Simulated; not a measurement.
# Fe2AlB2, PBE: a self-consistent calculation at fixed positions

Program: an electronic-structure code (development build), plane waves with its own PAW datasets. The cell matches entry 4343330 of the Crystallography Open Database, at 1.013 times its volume per atom.

## Input

Lengths are in Å, energies in eV and positions fractional. Keys for the starting density, mixing and convergence are left out.

```yaml
crystal:
  lattice:
    - [2.934238, 0.0, 0.0]
    - [1.467119, -5.52315, 0.0]
    - [0.0, 0.0, -2.868557]
  atoms:
    - { symbol: Fe, position: [0.14596, 0.70808, 0.0] }
    - { symbol: Fe, position: [0.85404, 0.29192, 0.0] }
    - { symbol: Al, position: [0.5, 0.0, 0.5] }
    - { symbol: B, position: [0.7068, 0.5864, 0.5] }
    - { symbol: B, position: [0.2932, 0.4136, 0.5] }
kpoints:
  mp_grid: { grid: [6, 3, 6], shift: [0.0, 0.5, 0.0] }
magnetization:
  spin_polarized: false
scf:
  occupations: { method: fermi_dirac, width: 0.0213 }
  lower_state_search: "off"
hamiltonian:
  pseudopotentials: { kind: paw }
  xc: pbe
basis:
  ecutwfc: 420
```

## Result

- Free energy: -9811.9738 eV per cell, -1962.3948 eV per atom (its zero depends on the PAW datasets)
- Energy extrapolated to zero smearing: -9811.9688 eV per cell
- Valence electrons: 41
- k-points at the start of the run: 40
- Spin: not polarised

Electrons near each atom are the smooth valence density's integral over a sphere (radii in Å: Fe 1.40, Al 1.40, B 1.15). The spheres may overlap, only waves up to 11 Å⁻¹ are summed, and the values aren't ionic charges.

| Atom | Electrons |
|---|---|
| Fe 1 | 16.41 |
| Fe 2 | 16.41 |
| Al 3 | 2.55 |
| B 4 | 3.42 |
| B 5 | 3.42 |

Long-wave Fourier components of the smooth valence density, as its integral over the cell times exp(-iG·r), in electrons:

| h k l | d, Å | Re | Im |
|---|---|---|---|
| 0 1 0 | 5.523 | -9.65 | 0.00 |
| 0 0 1 | 2.869 | 19.4 | 0.00 |
| 1 0 0 | 2.836 | 12.4 | 0.00 |
| 1 1 0 | 2.836 | 12.4 | 0.00 |
| 0 2 0 | 2.762 | -17.4 | 0.00 |
| 0 1 1 | 2.546 | -3.77 | 0.00 |
| 0 1 -1 | 2.546 | -3.77 | 0.00 |
| 1 2 0 | 2.295 | -16.4 | 0.00 |
| 1 -1 0 | 2.295 | -16.4 | 0.00 |
| 1 0 1 | 2.017 | 10.4 | 0.00 |
| 1 0 -1 | 2.017 | 10.4 | 0.00 |
| 1 1 1 | 2.017 | 10.4 | 0.00 |
| 1 1 -1 | 2.017 | 10.4 | 0.00 |
| 0 2 1 | 1.990 | -14.7 | 0.00 |

This state isn't known to be the ground state.
